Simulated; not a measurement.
# F10Hf2NbNa, PBEsol: a self-consistent calculation at fixed positions

Program: an electronic-structure code (development build), plane waves with its own PAW datasets. The cell is a crystal's, with a point defect. It was generated, and needn't be a real material.

## Input

Lengths are in Å, energies in eV and positions fractional. Keys for the starting density, mixing and convergence are left out.

```yaml
crystal:
  lattice:
    - [4.586135, 3.411277, -7.0e-06]
    - [4.582771, -3.406745, 0.008509]
    - [3.420771, 0.010447, -6.972765]
  atoms:
    - { symbol: F, position: [0.254221, 0.261484, 0.900384] }
    - { symbol: F, position: [0.731665, 0.745709, 0.101292] }
    - { symbol: Hf, position: [0.502372, 0.497392, 0.773866] }
    - { symbol: Hf, position: [0.493552, 0.503646, 0.230804] }
    - { symbol: Nb, position: [0.013767, 0.002803, 0.49824] }
    - { symbol: F, position: [0.219941, 0.792731, 0.687986] }
    - { symbol: F, position: [0.186643, 0.769573, 0.310997] }
    - { symbol: F, position: [0.793377, 0.204606, 0.30106] }
    - { symbol: F, position: [0.803548, 0.235503, 0.685122] }
    - { symbol: F, position: [0.323387, 0.668521, 0.009176] }
    - { symbol: F, position: [0.670087, 0.315097, 0.010127] }
    - { symbol: Na, position: [0.000623, 0.992106, 0.998803] }
    - { symbol: F, position: [0.263071, 0.261029, 0.350385] }
    - { symbol: F, position: [0.748737, 0.751096, 0.64296] }
kpoints:
  mp_grid: { grid: [4, 4, 3], shift: [0.0, 0.0, 0.5] }
magnetization:
  spin_polarized: false
scf:
  occupations: { method: fermi_dirac }
  lower_state_search: "off"
hamiltonian:
  pseudopotentials: { kind: paw }
  xc: pbesol
total_charge: 1
basis:
  ecutwfc: 420
```

## Result

- Free energy: -45193.6295 eV per cell, -3228.1164 eV per atom (its zero depends on the PAW datasets)
- Energy extrapolated to zero smearing: -45193.4013 eV per cell
- Valence electrons: 143
- k-points at the start of the run: 26
- Spin: not polarised

Electrons near each atom are the smooth valence density's integral over a sphere (radii in Å: F 0.96, Hf 1.40, Nb 1.40, Na 1.40). The spheres may overlap, only waves up to 11 Å⁻¹ are summed, and the values aren't ionic charges.

| Atom | Electrons |
|---|---|
| F 1 | 6.70 |
| F 2 | 6.71 |
| Hf 3 | 24.13 |
| Hf 4 | 24.31 |
| Nb 5 | 11.30 |
| F 6 | 6.74 |
| F 7 | 6.74 |
| F 8 | 6.71 |
| F 9 | 6.74 |
| F 10 | 6.75 |
| F 11 | 6.73 |
| Na 12 | 8.45 |
| F 13 | 6.77 |
| F 14 | 6.72 |

Long-wave Fourier components of the smooth valence density, as its integral over the cell times exp(-iG·r), in electrons:

| h k l | d, Å | Re | Im |
|---|---|---|---|
| 0 0 1 | 6.976 | 9.93 | -1.46 |
| 0 1 0 | 5.252 | -28.1 | 0.10 |
| 1 0 0 | 5.251 | -26.1 | -1.52 |
| 1 0 1 | 4.915 | -19.8 | 0.80 |
| 0 1 1 | 4.903 | -16.9 | 0.00 |
| 1 1 1 | 4.521 | 8.70 | 0.63 |
| 1 1 0 | 4.118 | 68.3 | 1.15 |
| 0 1 -1 | 3.727 | -11.8 | -0.52 |
| 1 0 -1 | 3.721 | -11.7 | 0.23 |
| 1 1 2 | 3.537 | -31.8 | -0.93 |
| 0 0 2 | 3.488 | -26.3 | -1.08 |
| 1 -1 0 | 3.409 | 47.6 | 0.74 |
| 1 0 2 | 3.378 | 61.9 | -0.02 |
| 0 1 2 | 3.370 | 62.8 | -0.32 |

This state isn't known to be the ground state.
